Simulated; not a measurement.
# Tm2Si4Ru4, a composed functional: a self-consistent calculation at fixed positions

Program: an electronic-structure code (development build), plane waves with its own PAW datasets. The cell is disordered. It was generated, and needn't be a real material.

## Input

Lengths are in Å, energies in eV and positions fractional. Keys for the starting density, mixing and convergence are left out.

```yaml
crystal:
  lattice:
    - [5.36693, 1.315318, 0.242607]
    - [-0.777947, 6.853728, 0.09071]
    - [0.216799, -0.083661, 4.413259]
  atoms:
    - { symbol: Tm, position: [0.527366, 0.434501, 0.937174] }
    - { symbol: Tm, position: [0.34066, 0.127035, 0.57821] }
    - { symbol: Si, position: [0.52511, 0.994241, 0.067174] }
    - { symbol: Si, position: [0.769515, 0.183805, 0.262047] }
    - { symbol: Si, position: [0.930235, 0.440296, 0.533138] }
    - { symbol: Si, position: [0.927015, 0.996809, 0.589437] }
    - { symbol: Ru, position: [0.203227, 0.677295, 0.601239] }
    - { symbol: Ru, position: [0.619144, 0.705668, 0.379109] }
    - { symbol: Ru, position: [0.798783, 0.740908, 0.864399] }
    - { symbol: Ru, position: [0.104272, 0.945665, 0.076384] }
kpoints:
  mp_grid: { grid: [4, 3, 4], shift: [0.0, 0.0, 0.0] }
magnetization:
  spin_polarized: false
scf:
  occupations: { method: tetrahedron }
  lower_state_search: standard
hamiltonian:
  pseudopotentials: { kind: paw }
  xc: { exchange: r2scan, correlation: pbe }
basis:
  ecutwfc: 500
```

## Result

- Free energy: -51952.5882 eV per cell, -5195.2588 eV per atom (its zero depends on the PAW datasets)
- Valence electrons: 126
- k-points at the start of the run: 26
- Spin: not polarised

Electrons near each atom are the smooth valence density's integral over a sphere (radii in Å: Tm 1.40, Si 1.40, Ru 1.40). The spheres may overlap, only waves up to 11 Å⁻¹ are summed, and the values aren't ionic charges.

| Atom | Electrons |
|---|---|
| Tm 1 | 21.14 |
| Tm 2 | 21.29 |
| Si 3 | 4.23 |
| Si 4 | 4.10 |
| Si 5 | 3.61 |
| Si 6 | 4.22 |
| Ru 7 | 15.37 |
| Ru 8 | 15.50 |
| Ru 9 | 15.88 |
| Ru 10 | 15.49 |

Long-wave Fourier components of the smooth valence density, as the integral over the cell of the density times exp(-iG·r), in electrons:

| h k l | d, Å | Re | Im |
|---|---|---|---|
| 0 1 0 | 6.840 | 2.56 | 18.7 |
| 1 0 0 | 5.464 | -19.1 | -7.00 |
| 1 1 0 | 4.566 | 3.57 | -2.56 |
| 0 0 1 | 4.402 | -1.22 | 17.0 |
| 1 -1 0 | 4.024 | 31.5 | -31.8 |
| 0 1 -1 | 3.740 | -10.3 | 7.69 |
| 0 1 1 | 3.664 | -6.79 | -7.39 |
| 1 0 1 | 3.587 | 9.06 | 15.1 |
| 0 2 0 | 3.420 | -3.68 | -13.3 |
| 1 0 -1 | 3.288 | -5.08 | 21.3 |
| 1 1 1 | 3.267 | 13.5 | 0.65 |
| 1 -1 1 | 3.094 | 33.6 | -7.74 |
| 1 2 0 | 3.083 | -16.6 | -7.76 |
| 1 1 -1 | 3.079 | 39.3 | 12.4 |

This state isn't known to be the ground state. Spin polarisation was switched off, and a magnetic state may lie much lower.
